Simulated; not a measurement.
# Be2N2, r2SCAN: a self-consistent calculation at fixed positions

Program: an electronic-structure code (development build), plane waves with its own PAW datasets. The cell is a known structure type with other elements put in, at an estimated volume. It was generated, and needn't be a real material.

## Input

Lengths are in Å, energies in eV and positions fractional. Keys for the starting density, mixing and convergence are left out.

```yaml
crystal:
  lattice:
    - [1.377394, 2.385714, 0.0]
    - [-1.377394, 2.385714, 0.0]
    - [0.0, 0.0, 4.473749]
  atoms:
    - { symbol: Be, position: [0.33333, 0.33334, 0.0] }
    - { symbol: Be, position: [0.66666, 0.66667, 0.5] }
    - { symbol: "N", position: [0.33333, 0.33334, 0.3773] }
    - { symbol: "N", position: [0.66666, 0.66667, 0.8773] }
kpoints:
  mp_grid: { grid: [7, 7, 4], shift: [0.0, 0.0, 0.0] }
magnetization:
  spin_polarized: false
scf:
  occupations: { method: fermi_dirac }
  lower_state_search: "off"
hamiltonian:
  pseudopotentials: { kind: paw }
  xc: r2scan
basis:
  ecutwfc: 500
```

## Result

- Free energy: -956.6780 eV per cell, -239.1695 eV per atom (its zero depends on the PAW datasets)
- Energy extrapolated to zero smearing: -956.6337 eV per cell
- Valence electrons: 14
- k-points at the start of the run: 24
- Spin: not polarised

Electrons near each atom are the smooth valence density's integral over a sphere (radii in Å: Be 1.31, N 1.02). The spheres may overlap, only waves up to 11 Å⁻¹ are summed, and the values aren't ionic charges.

| Atom | Electrons |
|---|---|
| Be 1 | 3.93 |
| Be 2 | 3.93 |
| N 3 | 4.97 |
| N 4 | 4.97 |

Long-wave Fourier components of the smooth valence density, as its integral over the cell times exp(-iG·r), in electrons:

| h k l | d, Å | Re | Im |
|---|---|---|---|
| 1 1 0 | 2.386 | -3.01 | 0.00 |
| 0 1 0 | 2.386 | -3.01 | 0.00 |
| 1 0 0 | 2.386 | -3.01 | 0.00 |
| 0 0 2 | 2.237 | 0.55 | 5.01 |
| 0 1 1 | 2.105 | -2.75 | 2.57 |
| 0 1 -1 | 2.105 | 2.75 | 2.57 |
| 1 0 1 | 2.105 | -2.75 | 2.57 |
| 1 0 -1 | 2.105 | 2.75 | 2.57 |
| 1 1 1 | 2.105 | 2.75 | -2.57 |
| 1 1 -1 | 2.105 | -2.75 | -2.57 |
| 1 1 2 | 1.632 | -0.04 | -1.31 |
| 1 1 -2 | 1.632 | -0.04 | 1.31 |
| 0 1 2 | 1.632 | -0.04 | -1.31 |
| 0 1 -2 | 1.632 | -0.04 | 1.31 |

This state isn't known to be the ground state.
